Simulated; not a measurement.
# Cu2Ga2Se4, PBE with spin-orbit coupling: a self-consistent calculation at fixed positions

Program: an electronic-structure code (development build), plane waves with its own PAW datasets. The cell is a known structure type with other elements put in, then strained and with its atoms displaced. It was generated, and needn't be a real material.

## Input

Lengths are in Å, energies in eV and positions fractional. Keys for the starting density, mixing and convergence are left out.

```yaml
crystal:
  lattice:
    - [0.002614, 5.7476, 0.026543]
    - [5.670566, 0.002614, 0.037972]
    - [2.798727, 2.848641, -5.711911]
  atoms:
    - { symbol: Cu, position: [0.004187, 0.992304, 0.005563], spin: 1, spin_axis: [0.40157, 0.40873, -0.81956] }
    - { symbol: Cu, position: [0.751842, 0.246281, 0.502101], spin: 1, spin_axis: [0.40157, 0.40873, -0.81956] }
    - { symbol: Ga, position: [0.49621, 0.503041, 0.002523] }
    - { symbol: Ga, position: [0.245398, 0.751471, 0.493875] }
    - { symbol: Se, position: [0.373183, 0.362329, 0.753984] }
    - { symbol: Se, position: [0.629095, 0.132782, 0.257367] }
    - { symbol: Se, position: [0.871502, 0.88332, 0.753975] }
    - { symbol: Se, position: [0.108327, 0.614411, 0.258916] }
kpoints:
  mp_grid: { grid: [4, 4, 3], shift: [0.5, 0.5, 0.0] }
magnetization:
  noncollinear: true
  spin_orbit: true
scf:
  occupations: { method: fermi_dirac }
hamiltonian:
  pseudopotentials: { kind: paw_fr }
  xc: pbe
basis:
  ecutwfc: 420
```

## Result

- Free energy: -42697.9672 eV per cell, -5337.2459 eV per atom (its zero depends on the PAW datasets)
- Energy extrapolated to zero smearing: -42697.9652 eV per cell
- Valence electrons: 128
- k-points at the start of the run: 48
- Spin: spinor wavefunctions, with every site's spin moment under 0.01 μB

Electrons near each atom are the smooth valence density's integral over a sphere (radii in Å: Cu 1.40, Ga 1.40, Se 1.40). The spheres may overlap, only waves up to 11 Å⁻¹ are summed, and the values aren't ionic charges.

| Atom | Electrons |
|---|---|
| Cu 1 | 18.48 |
| Cu 2 | 18.58 |
| Ga 3 | 11.95 |
| Ga 4 | 11.92 |
| Se 5 | 15.05 |
| Se 6 | 15.05 |
| Se 7 | 15.06 |
| Se 8 | 15.10 |

Long-wave Fourier components of the smooth valence density, as its integral over the cell times exp(-iG·r), in electrons:

| h k l | d, Å | Re | Im |
|---|---|---|---|
| 0 0 1 | 5.744 | -0.74 | -0.95 |
| 1 0 0 | 5.159 | 7.68 | 6.76 |
| 1 0 1 | 5.121 | 5.92 | -8.49 |
| 0 1 0 | 5.112 | 6.72 | -7.41 |
| 0 1 1 | 5.058 | 6.50 | 8.98 |
| 1 1 1 | 4.038 | -0.10 | -1.11 |
| 1 -1 0 | 4.035 | -0.08 | -1.30 |
| 1 1 0 | 3.328 | 47.6 | 46.8 |
| 1 -1 1 | 3.306 | 50.1 | 44.7 |
| 1 -1 -1 | 3.297 | 51.7 | -46.3 |
| 1 1 2 | 3.279 | 47.4 | -46.0 |
| 1 0 -1 | 3.200 | 4.71 | -4.86 |
| 0 1 -1 | 3.193 | 4.72 | 4.96 |
| 1 0 2 | 3.173 | 6.33 | 3.47 |

This state isn't known to be the ground state.
